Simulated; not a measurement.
# Nb2P2S2In2Te2, PBE: a self-consistent calculation at fixed positions

Program: an electronic-structure code (development build), plane waves with its own PAW datasets. The cell is a stack of two films. It was generated, and needn't be a real material.

## Input

Lengths are in Å, energies in eV and positions fractional. Keys for the starting density, mixing and convergence are left out.

```yaml
crystal:
  lattice:
    - [3.516584, -0.053936, 0.116297]
    - [0.063785, -4.200496, 0.075216]
    - [0.446449, -0.24416, 14.32007]
  atoms:
    - { symbol: Nb, position: [0.100632, 0.589672, 0.069758] }
    - { symbol: Nb, position: [0.617112, 0.033957, 0.309361] }
    - { symbol: P, position: [0.05813, 0.801237, 0.425588] }
    - { symbol: P, position: [0.089959, 0.233312, 0.426507] }
    - { symbol: S, position: [0.004988, 0.088396, 0.15535] }
    - { symbol: S, position: [0.624182, 0.53179, 0.213827] }
    - { symbol: In, position: [0.012859, 0.15052, 0.581257] }
    - { symbol: In, position: [0.105588, 0.103435, 0.824238] }
    - { symbol: Te, position: [0.604602, 0.666248, 0.702264] }
    - { symbol: Te, position: [0.57874, 0.646348, 0.938237] }
kpoints:
  mp_grid: { grid: [5, 4, 2], shift: [0.5, 0.0, 0.0] }
magnetization:
  spin_polarized: false
scf:
  occupations: { method: fermi_dirac }
  lower_state_search: "off"
hamiltonian:
  pseudopotentials: { kind: paw }
  xc: pbe
basis:
  ecutwfc: 420
```

## Result

- Free energy: -37573.8276 eV per cell, -3757.3828 eV per atom (its zero depends on the PAW datasets)
- Energy extrapolated to zero smearing: -37573.7355 eV per cell
- Valence electrons: 106
- k-points at the start of the run: 22
- Spin: not polarised

Electrons near each atom are the smooth valence density's integral over a sphere (radii in Å: Nb 1.40, P 1.39, S 1.32, In 1.40, Te 1.40). The spheres may overlap, only waves up to 11 Å⁻¹ are summed, and the values aren't ionic charges.

| Atom | Electrons |
|---|---|
| Nb 1 | 11.54 |
| Nb 2 | 11.45 |
| P 3 | 5.30 |
| P 4 | 5.53 |
| S 5 | 5.55 |
| S 6 | 5.51 |
| In 7 | 11.62 |
| In 8 | 11.42 |
| Te 9 | 14.10 |
| Te 10 | 14.40 |

Long-wave Fourier components of the smooth valence density, as its integral over the cell times exp(-iG·r), in electrons:

| h k l | d, Å | Re | Im |
|---|---|---|---|
| 0 0 1 | 14.291 | 7.26 | 6.41 |
| 0 0 2 | 7.146 | -5.15 | -0.03 |
| 0 0 3 | 4.764 | 7.70 | 2.76 |
| 0 1 0 | 4.197 | 1.91 | 7.78 |
| 0 1 1 | 4.064 | -21.4 | 10.4 |
| 0 1 -1 | 3.991 | -11.1 | 17.0 |
| 0 1 2 | 3.673 | -8.69 | 12.0 |
| 0 0 4 | 3.573 | -4.92 | -1.37 |
| 0 1 -2 | 3.567 | -9.89 | -8.02 |
| 1 0 0 | 3.510 | 3.16 | 6.32 |
| 1 0 1 | 3.460 | -4.06 | -3.76 |
| 1 0 -1 | 3.360 | -5.98 | -1.78 |
| 1 0 2 | 3.233 | 10.5 | -18.8 |
| 0 1 3 | 3.203 | -1.47 | 22.1 |

This state isn't known to be the ground state.
